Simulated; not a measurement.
# Ge4Se4Pd6, PBE: a self-consistent calculation at fixed positions

Program: an electronic-structure code (development build), plane waves with its own PAW datasets. The cell is a known structure type with other elements put in, then strained and with its atoms displaced. It was generated, and needn't be a real material.

## Input

Lengths are in Å, energies in eV and positions fractional. Keys for the starting density, mixing and convergence are left out.

```yaml
crystal:
  lattice:
    - [7.695548, 0.016199, 0.009837]
    - [0.011187, 5.329424, -0.027416]
    - [0.007227, -0.029166, 5.628129]
  atoms:
    - { symbol: Ge, position: [0.253458, 0.741445, 0.800313] }
    - { symbol: Ge, position: [0.756482, 0.234873, 0.176819] }
    - { symbol: Ge, position: [0.255449, 0.245895, 0.238985] }
    - { symbol: Ge, position: [0.74531, 0.758597, 0.763679] }
    - { symbol: Se, position: [0.939717, 0.254218, 0.66282] }
    - { symbol: Se, position: [0.534225, 0.230563, 0.667117] }
    - { symbol: Se, position: [0.441018, 0.765362, 0.33391] }
    - { symbol: Se, position: [0.058737, 0.750343, 0.33347] }
    - { symbol: Pd, position: [0.241251, 0.245242, 0.801857] }
    - { symbol: Pd, position: [0.739091, 0.744, 0.225399] }
    - { symbol: Pd, position: [0.00168, 0.013218, 0.002402] }
    - { symbol: Pd, position: [0.501782, 0.480269, 0.998952] }
    - { symbol: Pd, position: [0.49414, 0.002218, 0.9957] }
    - { symbol: Pd, position: [0.995649, 0.502547, 0.008909] }
kpoints:
  mp_grid: { grid: [3, 4, 3], shift: [0.0, 0.0, 0.0] }
magnetization:
  spin_polarized: false
scf:
  occupations: { method: fermi_dirac }
  lower_state_search: "off"
hamiltonian:
  pseudopotentials: { kind: paw }
  xc: pbe
basis:
  ecutwfc: 420
```

## Result

- Free energy: -80893.1535 eV per cell, -5778.0824 eV per atom (its zero depends on the PAW datasets)
- Energy extrapolated to zero smearing: -80893.0830 eV per cell
- Valence electrons: 228
- k-points at the start of the run: 19
- Spin: not polarised

Electrons near each atom are the smooth valence density's integral over a sphere (radii in Å: Ge 1.40, Se 1.40, Pd 1.40). The spheres may overlap, only waves up to 11 Å⁻¹ are summed, and the values aren't ionic charges.

| Atom | Electrons |
|---|---|
| Ge 1 | 12.86 |
| Ge 2 | 13.03 |
| Ge 3 | 12.88 |
| Ge 4 | 12.76 |
| Se 5 | 15.28 |
| Se 6 | 15.47 |
| Se 7 | 15.30 |
| Se 8 | 15.27 |
| Pd 9 | 17.83 |
| Pd 10 | 17.65 |
| Pd 11 | 17.89 |
| Pd 12 | 17.88 |
| Pd 13 | 18.04 |
| Pd 14 | 17.88 |

Long-wave Fourier components of the smooth valence density, as its integral over the cell times exp(-iG·r), in electrons:

| h k l | d, Å | Re | Im |
|---|---|---|---|
| 1 0 0 | 7.696 | -1.49 | -2.23 |
| 0 0 1 | 5.628 | 52.9 | -0.71 |
| 0 1 0 | 5.329 | 4.08 | -3.12 |
| 1 0 1 | 4.548 | 12.0 | -1.13 |
| 1 0 -1 | 4.537 | -11.6 | 1.13 |
| 1 1 0 | 4.390 | -15.0 | -1.28 |
| 1 -1 0 | 4.373 | 8.90 | 0.36 |
| 0 1 -1 | 3.890 | -28.3 | -6.73 |
| 0 1 1 | 3.850 | 26.7 | -5.64 |
| 2 0 0 | 3.848 | 22.7 | 2.62 |
| 1 1 -1 | 3.473 | -5.06 | 0.44 |
| 1 -1 1 | 3.470 | 8.12 | -0.87 |
| 1 1 1 | 3.450 | -7.73 | -0.93 |
| 1 -1 -1 | 3.436 | 9.81 | -0.82 |

This state isn't known to be the ground state.
